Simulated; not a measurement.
# Ir4Ca4, PBE: a self-consistent calculation at fixed positions

Program: an electronic-structure code (development build), plane waves with its own PAW datasets. The cell is disordered. It was generated, and needn't be a real material.

## Input

Lengths are in Å, energies in eV and positions fractional. Keys for the starting density, mixing and convergence are left out.

```yaml
crystal:
  lattice:
    - [6.006589, -1.066031, -0.350701]
    - [-0.468636, 4.968355, 0.26501]
    - [0.726547, 0.483311, 5.674046]
  atoms:
    - { symbol: Ir, position: [0.228615, 0.653221, 0.401977] }
    - { symbol: Ir, position: [0.632119, 0.88302, 0.758333] }
    - { symbol: Ir, position: [0.336039, 0.370001, 0.093841] }
    - { symbol: Ir, position: [0.023398, 0.037798, 0.422616] }
    - { symbol: Ca, position: [0.962581, 0.348267, 0.80362] }
    - { symbol: Ca, position: [0.20192, 0.912685, 0.858351] }
    - { symbol: Ca, position: [0.535254, 0.382193, 0.596082] }
    - { symbol: Ca, position: [0.784252, 0.647186, 0.153186] }
kpoints:
  mp_grid: { grid: [3, 4, 3], shift: [0.0, 0.0, 0.0] }
magnetization:
  spin_polarized: false
scf:
  occupations: { method: fermi_dirac }
  lower_state_search: "off"
hamiltonian:
  pseudopotentials: { kind: paw }
  xc: pbe
basis:
  ecutwfc: 420
```

## Result

- Free energy: -55005.4870 eV per cell, -6875.6859 eV per atom (its zero depends on the PAW datasets)
- Energy extrapolated to zero smearing: -55005.3740 eV per cell
- Valence electrons: 108
- k-points at the start of the run: 19
- Spin: not polarised

Electrons near each atom are the smooth valence density's integral over a sphere (radii in Å: Ir 1.40, Ca 1.40). The spheres may overlap, only waves up to 11 Å⁻¹ are summed, and the values aren't ionic charges.

| Atom | Electrons |
|---|---|
| Ir 1 | 15.89 |
| Ir 2 | 15.96 |
| Ir 3 | 15.96 |
| Ir 4 | 15.87 |
| Ca 5 | 8.83 |
| Ca 6 | 8.84 |
| Ca 7 | 8.79 |
| Ca 8 | 8.74 |

Long-wave Fourier components of the smooth valence density, as its integral over the cell times exp(-iG·r), in electrons:

| h k l | d, Å | Re | Im |
|---|---|---|---|
| 1 0 0 | 5.862 | 3.10 | -14.6 |
| 0 0 1 | 5.673 | -6.08 | 3.37 |
| 0 1 0 | 4.764 | -1.70 | 5.94 |
| 1 -1 0 | 4.332 | 15.7 | 9.47 |
| 1 0 1 | 4.274 | -24.0 | -6.63 |
| 0 1 1 | 3.938 | -6.34 | 8.13 |
| 1 0 -1 | 3.904 | 6.46 | 10.8 |
| 1 -1 -1 | 3.555 | 11.4 | 9.33 |
| 0 1 -1 | 3.414 | -7.25 | -17.2 |
| 1 -1 1 | 3.341 | -2.36 | -15.6 |
| 1 1 0 | 3.278 | 6.21 | 5.80 |
| 1 1 1 | 3.042 | -11.1 | -10.6 |
| 2 0 0 | 2.931 | -5.10 | -7.42 |
| 2 -1 0 | 2.878 | -4.95 | 2.88 |

This state isn't known to be the ground state.
